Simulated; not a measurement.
# Sb6Er3, a composed functional: a self-consistent calculation at fixed positions

Program: an electronic-structure code (development build), plane waves with its own PAW datasets. The cell is a known structure type with other elements put in, at an estimated volume. It was generated, and needn't be a real material.

## Input

Lengths are in Å, energies in eV and positions fractional. Keys for the starting density, mixing and convergence are left out.

```yaml
crystal:
  lattice:
    - [2.89850447, 5.0203523, 0.0]
    - [-2.89850447, 5.0203523, 0.0]
    - [0.0, 0.0, 7.90074294]
  atoms:
    - { symbol: Sb, position: [0.164, 0.164, 0.5] }
    - { symbol: Sb, position: [0.836, 0.328, 0.83333] }
    - { symbol: Sb, position: [0.672, 0.164, 0.16667] }
    - { symbol: Sb, position: [0.836, 0.836, 0.5] }
    - { symbol: Sb, position: [0.164, 0.672, 0.83333] }
    - { symbol: Sb, position: [0.328, 0.836, 0.16667] }
    - { symbol: Er, position: [0.5, 0.5, 0.5] }
    - { symbol: Er, position: [0.5, 0.0, 0.83333] }
    - { symbol: Er, position: [0.0, 0.5, 0.16667] }
kpoints:
  mp_grid: { grid: [4, 4, 3], shift: [0.0, 0.0, 0.0] }
magnetization:
  spin_polarized: false
scf:
  occupations: { method: cold, width: 0.01 }
  lower_state_search: "off"
hamiltonian:
  pseudopotentials: { kind: paw }
  xc:
    exchange: { pbe: { weight: 1.0, kappa: 0.866, mu: 0.125 } }
    correlation: lda
basis:
  ecutwfc: 420
```

## Result

- Free energy: -74876.3451 eV per cell, -8319.5939 eV per atom (its zero depends on the PAW datasets)
- Energy extrapolated to zero smearing: -74876.3450 eV per cell
- Valence electrons: 156
- k-points at the start of the run: 8
- Spin: not polarised

Electrons near each atom are the smooth valence density's integral over a sphere (radii in Å: Sb 1.40, Er 1.40). The spheres may overlap, only waves up to 11 Å⁻¹ are summed, and the values aren't ionic charges.

| Atom | Electrons |
|---|---|
| Sb 1 | 13.16 |
| Sb 2 | 13.16 |
| Sb 3 | 13.16 |
| Sb 4 | 13.16 |
| Sb 5 | 13.16 |
| Sb 6 | 13.16 |
| Er 7 | 20.07 |
| Er 8 | 20.07 |
| Er 9 | 20.07 |

Long-wave Fourier components of the smooth valence density, as its integral over the cell times exp(-iG·r), in electrons:

| h k l | d, Å | Re | Im |
|---|---|---|---|
| 0 1 0 | 5.020 | -4.97 | 0.00 |
| 1 0 0 | 5.020 | -4.97 | 0.00 |
| 1 1 0 | 5.020 | -4.97 | 0.00 |
| 0 1 1 | 4.237 | 6.38 | 11.1 |
| 0 1 -1 | 4.237 | 6.38 | -11.1 |
| 1 0 1 | 4.237 | 6.38 | -11.1 |
| 1 0 -1 | 4.237 | 6.38 | 11.1 |
| 1 1 1 | 4.237 | -12.8 | 0.00 |
| 1 1 -1 | 4.237 | -12.8 | 0.00 |
| 0 1 2 | 3.104 | -5.82 | 10.1 |
| 0 1 -2 | 3.104 | -5.82 | -10.1 |
| 1 0 2 | 3.104 | -5.82 | -10.1 |
| 1 0 -2 | 3.104 | -5.82 | 10.1 |
| 1 1 2 | 3.104 | 11.6 | 0.00 |

This state isn't known to be the ground state.
